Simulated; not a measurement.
# Ta2S6Ag2, a composed functional: a self-consistent calculation at fixed positions

Program: an electronic-structure code (development build), plane waves with its own PAW datasets. The cell is a known structure type with other elements put in, at an estimated volume, with no exact symmetry. It was generated, and needn't be a real material.

## Input

Lengths are in Å, energies in eV and positions fractional. Keys for the starting density, mixing and convergence are left out.

```yaml
crystal:
  lattice:
    - [6.67141225, -0.00096011, -0.00859589]
    - [-3.33653745, 5.70801164, -0.01399174]
    - [-0.0065544, -3.82248309, 5.59631724]
  atoms:
    - { symbol: Ta, position: [0.006459, 0.00274, 0.00323] }
    - { symbol: Ta, position: [0.493332, 0.000132, 0.500287] }
    - { symbol: S, position: [0.798234, 0.494037, 0.743294] }
    - { symbol: S, position: [0.22221, 0.027422, 0.718306] }
    - { symbol: S, position: [0.718235, 0.965413, 0.766039] }
    - { symbol: S, position: [0.727416, 0.926137, 0.244598] }
    - { symbol: S, position: [0.208019, 0.512575, 0.272566] }
    - { symbol: S, position: [0.33034, 0.073476, 0.274513] }
    - { symbol: Ag, position: [0.252834, 0.505082, 0.762665] }
    - { symbol: Ag, position: [0.763125, 0.480601, 0.226752] }
kpoints:
  mp_grid: { grid: [4, 4, 3], shift: [0.5, 0.0, 0.0] }
magnetization:
  spin_polarized: false
scf:
  occupations: { method: gaussian, width: 0.0145 }
  lower_state_search: "off"
hamiltonian:
  pseudopotentials: { kind: paw }
  xc: { exchange: { b88: 0.87, pbe: 0.13 }, correlation: lyp }
basis:
  ecutwfc: 420
```

## Result

- Free energy: -40550.2751 eV per cell, -4055.0275 eV per atom (its zero depends on the PAW datasets)
- Energy extrapolated to zero smearing: -40550.2751 eV per cell
- Valence electrons: 100
- k-points at the start of the run: 24
- Spin: not polarised

Electrons near each atom are the smooth valence density's integral over a sphere (radii in Å: Ta 1.40, S 1.32, Ag 1.40). The spheres may overlap, only waves up to 11 Å⁻¹ are summed, and the values aren't ionic charges.

| Atom | Electrons |
|---|---|
| Ta 1 | 11.20 |
| Ta 2 | 11.53 |
| S 3 | 5.47 |
| S 4 | 5.46 |
| S 5 | 5.44 |
| S 6 | 5.42 |
| S 7 | 5.50 |
| S 8 | 5.52 |
| Ag 9 | 17.73 |
| Ag 10 | 17.75 |

Long-wave Fourier components of the smooth valence density, as its integral over the cell times exp(-iG·r), in electrons:

| h k l | d, Å | Re | Im |
|---|---|---|---|
| 0 0 1 | 5.584 | 1.81 | -0.08 |
| 1 -1 0 | 5.446 | -3.79 | -0.28 |
| 1 0 0 | 5.437 | 0.61 | -0.38 |
| 0 1 -1 | 5.413 | -1.69 | -0.07 |
| 1 0 -1 | 4.758 | -4.78 | 2.51 |
| 1 -1 1 | 4.749 | -5.08 | 3.97 |
| 0 1 0 | 4.703 | -5.16 | -1.20 |
| 0 1 -2 | 3.387 | 36.3 | -0.32 |
| 1 -1 -1 | 3.386 | 35.5 | -2.18 |
| 1 0 1 | 3.378 | 35.9 | 3.24 |
| 2 -1 0 | 3.336 | 34.5 | -3.68 |
| 1 -2 1 | 3.306 | 33.8 | -2.38 |
| 1 1 -1 | 3.305 | 34.5 | -2.80 |
| 1 0 -2 | 2.903 | -6.32 | 0.39 |

This state isn't known to be the ground state.
